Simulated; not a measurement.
# PBO4Br4S4, r2SCAN: a self-consistent calculation at fixed positions

Program: an electronic-structure code (development build), plane waves with its own PAW datasets. The cell is a stack of two films. It was generated, and needn't be a real material.

## Input

Lengths are in Å, energies in eV and positions fractional. Keys for the starting density, mixing and convergence are left out.

```yaml
crystal:
  lattice:
    - [4.406008, 0.02156, -0.008298]
    - [-0.53187, 4.305536, 0.028205]
    - [-0.033065, 0.110005, 17.148615]
  atoms:
    - { symbol: P, position: [0.8055, 0.349556, 0.17076] }
    - { symbol: B, position: [0.318892, 0.351486, 0.071957] }
    - { symbol: O, position: [0.063507, 0.480917, 0.119259] }
    - { symbol: O, position: [0.164201, 0.103876, 0.027431] }
    - { symbol: O, position: [0.549821, 0.215921, 0.120943] }
    - { symbol: O, position: [0.447081, 0.5991, 0.025911] }
    - { symbol: Br, position: [0.802971, 0.528445, 0.486329] }
    - { symbol: Br, position: [0.907735, 0.411597, 0.731856] }
    - { symbol: Br, position: [0.305038, 0.017806, 0.350952] }
    - { symbol: Br, position: [0.407161, 0.904084, 0.86627] }
    - { symbol: S, position: [0.057284, 0.876381, 0.573928] }
    - { symbol: S, position: [0.262324, 0.652652, 0.642641] }
    - { symbol: S, position: [0.548707, 0.378028, 0.261294] }
    - { symbol: S, position: [0.768105, 0.161953, 0.953612] }
kpoints:
  mp_grid: { grid: [4, 4, 1], shift: [0.5, 0.0, 0.5] }
magnetization:
  spin_polarized: false
scf:
  occupations: { method: fermi_dirac }
  lower_state_search: "off"
hamiltonian:
  pseudopotentials: { kind: paw }
  xc: r2scan
basis:
  ecutwfc: 500
```

## Result

- Free energy: -17977.0483 eV per cell, -1284.0749 eV per atom (its zero depends on the PAW datasets)
- Energy extrapolated to zero smearing: -17976.9046 eV per cell
- Valence electrons: 84
- k-points at the start of the run: 8
- Spin: not polarised

Electrons near each atom are the smooth valence density's integral over a sphere (radii in Å: P 1.39, B 1.15, O 0.95, Br 1.40, S 1.32). The spheres may overlap, only waves up to 11 Å⁻¹ are summed, and the values aren't ionic charges.

| Atom | Electrons |
|---|---|
| P 1 | 7.84 |
| B 2 | 5.12 |
| O 3 | 5.97 |
| O 4 | 5.64 |
| O 5 | 6.08 |
| O 6 | 5.64 |
| Br 7 | 6.01 |
| Br 8 | 6.01 |
| Br 9 | 5.98 |
| Br 10 | 5.90 |
| S 11 | 5.62 |
| S 12 | 5.62 |
| S 13 | 5.47 |
| S 14 | 4.75 |

Long-wave Fourier components of the smooth valence density, as its integral over the cell times exp(-iG·r), in electrons:

| h k l | d, Å | Re | Im |
|---|---|---|---|
| 0 0 1 | 17.148 | 14.6 | -6.83 |
| 0 0 2 | 8.574 | 9.76 | -14.9 |
| 0 0 3 | 5.716 | 4.45 | -6.21 |
| 1 0 0 | 4.375 | -2.42 | -5.86 |
| 0 1 0 | 4.308 | -7.29 | -9.01 |
| 0 0 4 | 4.287 | -2.66 | -6.81 |
| 1 0 -1 | 4.242 | -8.69 | -10.5 |
| 1 0 1 | 4.237 | -8.07 | 4.07 |
| 0 1 1 | 4.191 | -10.8 | -8.86 |
| 0 1 -1 | 4.165 | 12.3 | -15.3 |
| 1 0 -2 | 3.901 | 3.94 | 3.86 |
| 1 0 2 | 3.894 | -0.81 | -10.2 |
| 0 1 2 | 3.869 | -0.43 | 17.0 |
| 0 1 -2 | 3.830 | 7.51 | -9.97 |

This state isn't known to be the ground state.
